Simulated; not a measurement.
# O8Te2Se2, r2SCAN: a self-consistent calculation at fixed positions

Program: an electronic-structure code (development build), plane waves with its own PAW datasets. The cell is strained, with displaced atoms. It was generated, and needn't be a real material.

## Input

Lengths are in Å, energies in eV and positions fractional. Keys for the starting density, mixing and convergence are left out.

```yaml
crystal:
  lattice:
    - [4.367049, -0.002362, 0.002477]
    - [-0.086883, 6.660391, -0.006009]
    - [-2.13208, -3.33954, 6.201577]
  atoms:
    - { symbol: O, position: [0.34666, 0.782735, 0.206143] }
    - { symbol: Te, position: [0.30987, 0.101169, 0.205143] }
    - { symbol: O, position: [0.850588, 0.264259, 0.502742] }
    - { symbol: O, position: [0.674164, 0.061575, 0.079444] }
    - { symbol: O, position: [0.361738, 0.435646, 0.242972] }
    - { symbol: O, position: [0.830864, 0.752684, 0.49273] }
    - { symbol: Se, position: [0.881333, 0.357807, 0.751541] }
    - { symbol: Te, position: [0.6503, 0.88186, 0.78357] }
    - { symbol: O, position: [0.085378, 0.954735, 0.88969] }
    - { symbol: O, position: [0.660338, 0.567432, 0.793681] }
    - { symbol: O, position: [0.624569, 0.201295, 0.764695] }
    - { symbol: Se, position: [0.639141, 0.62078, 0.250218] }
kpoints:
  mp_grid: { grid: [5, 3, 3], shift: [0.5, 0.0, 0.5] }
magnetization:
  spin_polarized: false
scf:
  occupations: { method: fermi_dirac, width: 0.1121 }
  lower_state_search: "off"
hamiltonian:
  pseudopotentials: { kind: paw }
  xc: r2scan
basis:
  ecutwfc: 500
```

## Result

- Free energy: -29482.7715 eV per cell, -2456.8976 eV per atom (its zero depends on the PAW datasets)
- Energy extrapolated to zero smearing: -29482.7715 eV per cell
- Valence electrons: 112
- k-points at the start of the run: 23
- Spin: not polarised

Electrons near each atom are the smooth valence density's integral over a sphere (radii in Å: O 0.95, Te 1.40, Se 1.40). The spheres may overlap, only waves up to 11 Å⁻¹ are summed, and the values aren't ionic charges.

| Atom | Electrons |
|---|---|
| O 1 | 5.78 |
| Te 2 | 14.06 |
| O 3 | 5.85 |
| O 4 | 5.81 |
| O 5 | 5.83 |
| O 6 | 6.00 |
| Se 7 | 17.77 |
| Te 8 | 14.57 |
| O 9 | 5.91 |
| O 10 | 5.85 |
| O 11 | 5.97 |
| Se 12 | 17.37 |

Long-wave Fourier components of the smooth valence density, as the integral over the cell of the density times exp(-iG·r), in electrons:

| h k l | d, Å | Re | Im |
|---|---|---|---|
| 0 0 1 | 6.200 | 8.47 | 1.01 |
| 0 1 -1 | 5.874 | 4.09 | -1.96 |
| 0 1 0 | 5.861 | 4.13 | -0.49 |
| 1 0 0 | 4.121 | -14.7 | 27.0 |
| 1 0 -1 | 4.116 | 21.0 | -25.6 |
| 1 -1 0 | 3.675 | 3.27 | -0.31 |
| 1 1 -1 | 3.629 | 3.02 | -0.39 |
| 0 1 -2 | 3.516 | 17.7 | 2.66 |
| 0 1 1 | 3.508 | 18.7 | 2.51 |
| 0 2 -1 | 3.330 | 48.8 | 0.93 |
| 1 -1 1 | 3.165 | -9.65 | -21.0 |
| 1 -1 -1 | 3.157 | 9.07 | 18.9 |
| 1 1 0 | 3.132 | -6.66 | -21.7 |
| 1 1 -2 | 3.132 | 7.14 | 20.5 |

This state isn't known to be the ground state.
